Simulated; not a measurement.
# Zr6Bi6, r2SCAN: a self-consistent calculation at fixed positions

Program: an electronic-structure code (development build), plane waves with its own PAW datasets. The cell is strained, with displaced atoms. It was generated, and needn't be a real material.

## Input

Lengths are in Å, energies in eV and positions fractional. Keys for the starting density, mixing and convergence are left out.

```yaml
crystal:
  lattice:
    - [3.899427, -0.010765, -0.017625]
    - [1.964739, -5.474086, -0.030136]
    - [0.065441, -0.056724, -14.468195]
  atoms:
    - { symbol: Zr, position: [0.0345, 0.814494, 0.897245] }
    - { symbol: Zr, position: [0.94003, 0.122842, 0.376862] }
    - { symbol: Zr, position: [0.931523, 0.137083, 0.1174] }
    - { symbol: Zr, position: [0.064924, 0.863182, 0.595826] }
    - { symbol: Zr, position: [0.434247, 0.248085, 0.744273] }
    - { symbol: Zr, position: [0.617141, 0.743241, 0.251041] }
    - { symbol: Bi, position: [0.782385, 0.622533, 0.754272] }
    - { symbol: Bi, position: [0.284394, 0.389529, 0.254151] }
    - { symbol: Bi, position: [0.682606, 0.67983, 0.463836] }
    - { symbol: Bi, position: [0.362421, 0.262872, 0.944176] }
    - { symbol: Bi, position: [0.364593, 0.290693, 0.550171] }
    - { symbol: Bi, position: [0.618635, 0.713169, 0.028181] }
kpoints:
  mp_grid: { grid: [5, 4, 2], shift: [0.0, 0.5, 0.0] }
magnetization:
  spin_polarized: false
scf:
  occupations: { method: fermi_dirac, width: 0.1209 }
  lower_state_search: "off"
hamiltonian:
  pseudopotentials: { kind: paw }
  xc: r2scan
basis:
  ecutwfc: 500
```

## Result

- Free energy: -99639.0463 eV per cell, -8303.2539 eV per atom (its zero depends on the PAW datasets)
- Energy extrapolated to zero smearing: -99638.8753 eV per cell
- Valence electrons: 162
- k-points at the start of the run: 20
- Spin: not polarised

Electrons near each atom are the smooth valence density's integral over a sphere (radii in Å: Zr 1.40, Bi 1.40). The spheres may overlap, only waves up to 11 Å⁻¹ are summed, and the values aren't ionic charges.

| Atom | Electrons |
|---|---|
| Zr 1 | 10.13 |
| Zr 2 | 9.85 |
| Zr 3 | 9.80 |
| Zr 4 | 9.95 |
| Zr 5 | 10.00 |
| Zr 6 | 9.98 |
| Bi 7 | 13.18 |
| Bi 8 | 13.20 |
| Bi 9 | 13.05 |
| Bi 10 | 13.02 |
| Bi 11 | 13.05 |
| Bi 12 | 13.10 |

Long-wave Fourier components of the smooth valence density, as its integral over the cell times exp(-iG·r), in electrons:

| h k l | d, Å | Re | Im |
|---|---|---|---|
| 0 0 1 | 14.467 | -0.51 | 1.31 |
| 0 0 2 | 7.234 | 5.68 | 3.09 |
| 0 1 0 | 5.468 | -7.50 | 1.75 |
| 0 1 1 | 5.128 | -1.64 | 0.30 |
| 0 1 -1 | 5.102 | 5.28 | 3.41 |
| 0 0 3 | 4.822 | 0.70 | 9.56 |
| 0 1 2 | 4.379 | 7.89 | 2.72 |
| 0 1 -2 | 4.346 | 13.0 | 7.29 |
| 1 1 0 | 3.679 | -19.0 | 6.57 |
| 1 0 0 | 3.667 | -8.45 | 3.96 |
| 0 1 3 | 3.631 | 7.84 | -0.97 |
| 0 0 4 | 3.617 | 25.2 | -1.53 |
| 0 1 -3 | 3.603 | -1.78 | -0.90 |
| 1 1 1 | 3.575 | -16.7 | -7.27 |

This state isn't known to be the ground state.
